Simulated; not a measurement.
# SGe6, revPBE0: a self-consistent calculation at fixed positions

Program: an electronic-structure code (development build), plane waves with its own PAW datasets. The cell is a known structure type with other elements put in, at an estimated volume. It was generated, and needn't be a real material.

## Input

Lengths are in Å, energies in eV and positions fractional. Keys for the starting density, mixing and convergence are left out.

```yaml
crystal:
  lattice:
    - [5.11169, 0.0, 0.0]
    - [0.0, 5.11169, 0.0]
    - [0.0, 0.0, 5.11169]
  atoms:
    - { symbol: S, position: [0.0, 0.0, 0.0] }
    - { symbol: Ge, position: [0.2043, 0.5, 0.5] }
    - { symbol: Ge, position: [0.5, 0.2043, 0.5] }
    - { symbol: Ge, position: [0.7957, 0.5, 0.5] }
    - { symbol: Ge, position: [0.5, 0.7957, 0.5] }
    - { symbol: Ge, position: [0.5, 0.5, 0.2043] }
    - { symbol: Ge, position: [0.5, 0.5, 0.7957] }
kpoints:
  mp_grid: { grid: [2, 2, 2], shift: [0, 0, 0] }
magnetization:
  spin_polarized: false
scf:
  occupations: { method: fermi_dirac }
hamiltonian:
  pseudopotentials: { kind: paw }
  xc: revpbe0
basis:
  ecutwfc: 420
```

## Result

The hybrid ran on the mesh above. Its free energy and density were then corrected to a 4×4×4 mesh, by adding the change that a revPBE run showed between the two meshes.

- Free energy: -26677.6392 eV per cell, -3811.0913 eV per atom (its zero depends on the PAW datasets)
- Valence electrons: 90
- k-points at the start of the run: 4
- Spin: not polarised

Electrons near each atom are the smooth valence density's integral over a sphere (radii in Å: S 1.32, Ge 1.40). The spheres may overlap, only waves up to 11 Å⁻¹ are summed, and the values aren't ionic charges.

| Atom | Electrons |
|---|---|
| S 1 | 5.16 |
| Ge 2 | 14.38 |
| Ge 3 | 14.38 |
| Ge 4 | 14.38 |
| Ge 5 | 14.38 |
| Ge 6 | 14.38 |
| Ge 7 | 14.38 |

Long-wave Fourier components of the smooth valence density, as its integral over the cell times exp(-iG·r), in electrons:

| h k l | d, Å | Re | Im |
|---|---|---|---|
| 0 0 1 | 5.112 | -36.4 | 0.00 |
| 0 1 0 | 5.112 | -36.4 | 0.00 |
| 1 0 0 | 5.112 | -36.4 | 0.00 |
| 0 1 1 | 3.615 | 13.0 | 0.00 |
| 0 1 -1 | 3.615 | 13.0 | 0.00 |
| 1 0 1 | 3.615 | 13.0 | 0.00 |
| 1 0 -1 | 3.615 | 13.0 | 0.00 |
| 1 1 0 | 3.615 | 13.0 | 0.00 |
| 1 -1 0 | 3.615 | 13.0 | 0.00 |
| 1 1 1 | 2.951 | 18.6 | 0.00 |
| 1 1 -1 | 2.951 | 18.6 | 0.00 |
| 1 -1 1 | 2.951 | 18.6 | 0.00 |
| 1 -1 -1 | 2.951 | 18.6 | 0.00 |
| 0 0 2 | 2.556 | 22.3 | 0.00 |

This state isn't known to be the ground state.
